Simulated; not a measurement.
# Ba2Ti2O6, r2SCAN +U: a self-consistent calculation at fixed positions

Program: an electronic-structure code (development build), plane waves with its own PAW datasets. The cell matches entry 9016084 of the Crystallography Open Database, at 1.022 times its volume per atom.

## Input

Lengths are in Å, energies in eV and positions fractional. Keys for the starting density, mixing and convergence are left out.

```yaml
crystal:
  lattice:
    - [-4.01374436, -2.85815954, 2.86697465]
    - [-4.01374436, 2.85815954, -2.86697465]
    - [0.0, 2.85815954, 2.86697465]
  atoms:
    - { symbol: Ba, position: [0.0, 0.0, 0.0] }
    - { symbol: Ba, position: [0.5, 0.5, 0.0] }
    - { symbol: Ti, position: [0.00395, 0.49605, 0.5079] }
    - { symbol: Ti, position: [0.50395, 0.99605, 0.5079] }
    - { symbol: O, position: [0.24605, 0.75395, 0.4921] }
    - { symbol: O, position: [0.74605, 0.25395, 0.4921] }
    - { symbol: O, position: [0.246855, 0.253145, 0.50251] }
    - { symbol: O, position: [0.746855, 0.753145, 0.50251] }
    - { symbol: O, position: [0.001255, 0.498745, 0.99371] }
    - { symbol: O, position: [0.501255, 0.998745, 0.99371] }
kpoints:
  mp_grid: { grid: [3, 3, 5], shift: [0.5, 0.5, 0.5] }
magnetization:
  spin_polarized: false
scf:
  occupations: { method: fermi_dirac }
hamiltonian:
  pseudopotentials: { kind: paw }
  xc: r2scan
  hubbard:
    projectors: all-electron-ortho-atomic
    sites: [{ species: Ti, l: d, u_eff: 4.91 }]
basis:
  ecutwfc: 500
```

## Result

- Free energy: -20359.3522 eV per cell, -2035.9352 eV per atom (its zero depends on the PAW datasets)
- Energy extrapolated to zero smearing: -20359.3522 eV per cell
- Valence electrons: 80
- k-points at the start of the run: 16
- Spin: not polarised

Electrons near each atom are the smooth valence density's integral over a sphere (radii in Å: Ba 1.40, Ti 1.40, O 0.95). The spheres may overlap, only waves up to 11 Å⁻¹ are summed, and the values aren't ionic charges.

| Atom | Electrons |
|---|---|
| Ba 1 | 7.43 |
| Ba 2 | 7.43 |
| Ti 3 | 11.40 |
| Ti 4 | 11.40 |
| O 5 | 5.76 |
| O 6 | 5.76 |
| O 7 | 5.75 |
| O 8 | 5.75 |
| O 9 | 5.75 |
| O 10 | 5.75 |

Eigenvalues of the Hubbard occupation matrices (for one spin):

- Ti 3 3d: 0.15 0.15 0.15 0.28 0.28
- Ti 4 3d: 0.15 0.15 0.15 0.28 0.28

Long-wave Fourier components of the smooth valence density, as its integral over the cell times exp(-iG·r), in electrons:

| h k l | d, Å | Re | Im |
|---|---|---|---|
| 0 0 1 | 4.048 | -16.9 | 0.93 |
| 1 -1 0 | 4.048 | -16.9 | 0.93 |
| 1 1 0 | 4.014 | -16.9 | 0.00 |
| 1 -1 1 | 2.867 | 10.8 | -0.94 |
| 1 -1 -1 | 2.858 | 10.9 | 0.00 |
| 0 2 0 | 2.850 | 10.8 | 1.62 |
| 1 1 1 | 2.850 | 10.8 | -1.62 |
| 1 1 -1 | 2.850 | 10.8 | 1.62 |
| 2 0 0 | 2.850 | 10.8 | -1.62 |
| 0 2 -1 | 2.333 | 14.7 | -2.25 |
| 2 0 1 | 2.333 | 14.7 | 2.25 |
| 0 2 1 | 2.328 | 14.6 | 0.00 |
| 2 0 -1 | 2.328 | 14.6 | 0.00 |
| 0 0 2 | 2.024 | 30.1 | -0.01 |

This state isn't known to be the ground state.
